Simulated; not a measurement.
# BiNiO6Sr2, LC-ωPBE: a self-consistent calculation at fixed positions

Program: an electronic-structure code (development build), plane waves with its own PAW datasets. The cell is a known structure type with other elements put in, then strained and with its atoms displaced. It was generated, and needn't be a real material.

## Input

Lengths are in Å, energies in eV and positions fractional. Keys for the starting density, mixing and convergence are left out.

```yaml
crystal:
  lattice:
    - [-0.112242, 5.783987, -0.102346]
    - [5.713113, -0.112242, -0.093316]
    - [2.867058, 2.908941, -4.319616]
  atoms:
    - { symbol: Bi, position: [0.498286, 0.491686, 0.001928] }
    - { symbol: Ni, position: [0.979659, 0.988391, 0.018839] }
    - { symbol: O, position: [0.260627, 0.290077, 0.98973] }
    - { symbol: O, position: [0.288657, 0.769729, 0.000111] }
    - { symbol: O, position: [0.785574, 0.71549, 0.994392] }
    - { symbol: O, position: [0.702394, 0.218918, 0.013053] }
    - { symbol: O, position: [0.261701, 0.250111, 0.492903] }
    - { symbol: O, position: [0.738899, 0.733365, 0.516758] }
    - { symbol: Sr, position: [0.763502, 0.246283, 0.496242] }
    - { symbol: Sr, position: [0.257081, 0.754994, 0.494456] }
kpoints:
  mp_grid: { grid: [2, 2, 3], shift: [0, 0, 0] }
magnetization:
  spin_polarized: false
scf:
  occupations: { method: fermi_dirac }
hamiltonian:
  pseudopotentials: { kind: paw }
  xc: lc_wpbe
basis:
  ecutwfc: 420
```

## Result

The hybrid ran on the mesh above. Its free energy and density were then corrected to a 4×4×4 mesh, by adding the change that a PBE run showed between the two meshes.

- Free energy: -28722.3234 eV per cell, -2872.2323 eV per atom (its zero depends on the PAW datasets)
- Valence electrons: 89
- k-points at the start of the run: 8
- Spin: not polarised

Electrons near each atom are the smooth valence density's integral over a sphere (radii in Å: Bi 1.40, Ni 1.38, O 0.95, Sr 1.40). The spheres may overlap, only waves up to 11 Å⁻¹ are summed, and the values aren't ionic charges.

| Atom | Electrons |
|---|---|
| Bi 1 | 13.79 |
| Ni 2 | 17.26 |
| O 3 | 5.82 |
| O 4 | 5.67 |
| O 5 | 5.68 |
| O 6 | 5.71 |
| O 7 | 5.65 |
| O 8 | 5.68 |
| Sr 9 | 7.92 |
| Sr 10 | 7.93 |

Long-wave Fourier components of the smooth valence density, as its integral over the cell times exp(-iG·r), in electrons:

| h k l | d, Å | Re | Im |
|---|---|---|---|
| 1 0 1 | 4.849 | 2.73 | 0.10 |
| 0 1 1 | 4.802 | 3.02 | -1.23 |
| 1 0 0 | 4.689 | 1.96 | 1.59 |
| 0 1 0 | 4.656 | 3.70 | 0.64 |
| 0 0 1 | 4.218 | 23.1 | -1.88 |
| 1 -1 0 | 4.144 | 22.6 | -0.60 |
| 1 1 1 | 3.982 | 22.3 | 3.79 |
| 1 1 2 | 2.967 | 20.4 | 0.22 |
| 1 -1 1 | 2.959 | 20.4 | -0.98 |
| 1 -1 -1 | 2.954 | 20.2 | -0.33 |
| 2 0 1 | 2.889 | 21.7 | 2.67 |
| 0 2 1 | 2.854 | 21.4 | 1.48 |
| 1 1 0 | 2.829 | 19.2 | 3.95 |
| 1 0 2 | 2.565 | 5.95 | -1.27 |

This state isn't known to be the ground state.
